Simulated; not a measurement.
# Th2TeN2, a composed functional: a self-consistent calculation at fixed positions

Program: an electronic-structure code (development build), plane waves with its own PAW datasets. The cell is a known structure type with other elements put in, at an estimated volume, with no exact symmetry. It was generated, and needn't be a real material.

## Input

Lengths are in Å, energies in eV and positions fractional. Keys for the starting density, mixing and convergence are left out.

```yaml
crystal:
  lattice:
    - [0.04876252, 4.0021353, 0.0198418]
    - [4.16381286, 0.04876252, -0.08249268]
    - [2.23740416, 1.9939121, -6.42052488]
  atoms:
    - { symbol: Th, position: [0.357783, 0.367789, 0.287689] }
    - { symbol: Th, position: [0.625425, 0.692939, 0.708674] }
    - { symbol: Te, position: [0.02594, 0.015516, 0.98604] }
    - { symbol: "N", position: [0.187336, 0.794009, 0.525076] }
    - { symbol: "N", position: [0.797993, 0.233711, 0.457161] }
kpoints:
  mp_grid: { grid: [5, 5, 3], shift: [0.5, 0.0, 0.5] }
magnetization:
  spin_polarized: false
scf:
  occupations: { method: fermi_dirac }
  lower_state_search: "off"
hamiltonian:
  pseudopotentials: { kind: paw }
  xc:
    exchange: { pbe: { weight: 1.0, kappa: 0.644, mu: 0.163 } }
    correlation: { pbe: { weight: 1.0, beta: 0.0462 } }
basis:
  ecutwfc: 420
```

## Result

- Free energy: -33971.0160 eV per cell, -6794.2032 eV per atom (its zero depends on the PAW datasets)
- Energy extrapolated to zero smearing: -33971.0117 eV per cell
- Valence electrons: 50
- k-points at the start of the run: 38
- Spin: not polarised

Electrons near each atom are the smooth valence density's integral over a sphere (radii in Å: Th 1.40, Te 1.40, N 1.02). The spheres may overlap, only waves up to 11 Å⁻¹ are summed, and the values aren't ionic charges.

| Atom | Electrons |
|---|---|
| Th 1 | 8.71 |
| Th 2 | 8.72 |
| Te 3 | 14.27 |
| N 4 | 4.89 |
| N 5 | 4.93 |

Long-wave Fourier components of the smooth valence density, as its integral over the cell times exp(-iG·r), in electrons:

| h k l | d, Å | Re | Im |
|---|---|---|---|
| 0 0 1 | 6.385 | 0.18 | 0.66 |
| 0 1 1 | 4.004 | -0.04 | 1.53 |
| 0 1 0 | 3.909 | 6.92 | -0.06 |
| 1 0 0 | 3.830 | 6.37 | -2.14 |
| 1 0 1 | 3.807 | 3.87 | -1.39 |
| 0 0 2 | 3.192 | 8.80 | 2.32 |
| 0 1 2 | 3.037 | 20.5 | -0.30 |
| 1 0 -1 | 2.931 | 11.8 | -1.99 |
| 1 1 1 | 2.919 | 9.46 | -2.62 |
| 0 1 -1 | 2.917 | 16.1 | -3.12 |
| 1 0 2 | 2.900 | 15.3 | 0.52 |
| 1 -1 0 | 2.850 | 9.83 | 0.30 |
| 1 1 2 | 2.676 | 13.3 | -0.14 |
| 1 -1 -1 | 2.637 | 12.4 | -1.00 |

This state isn't known to be the ground state.
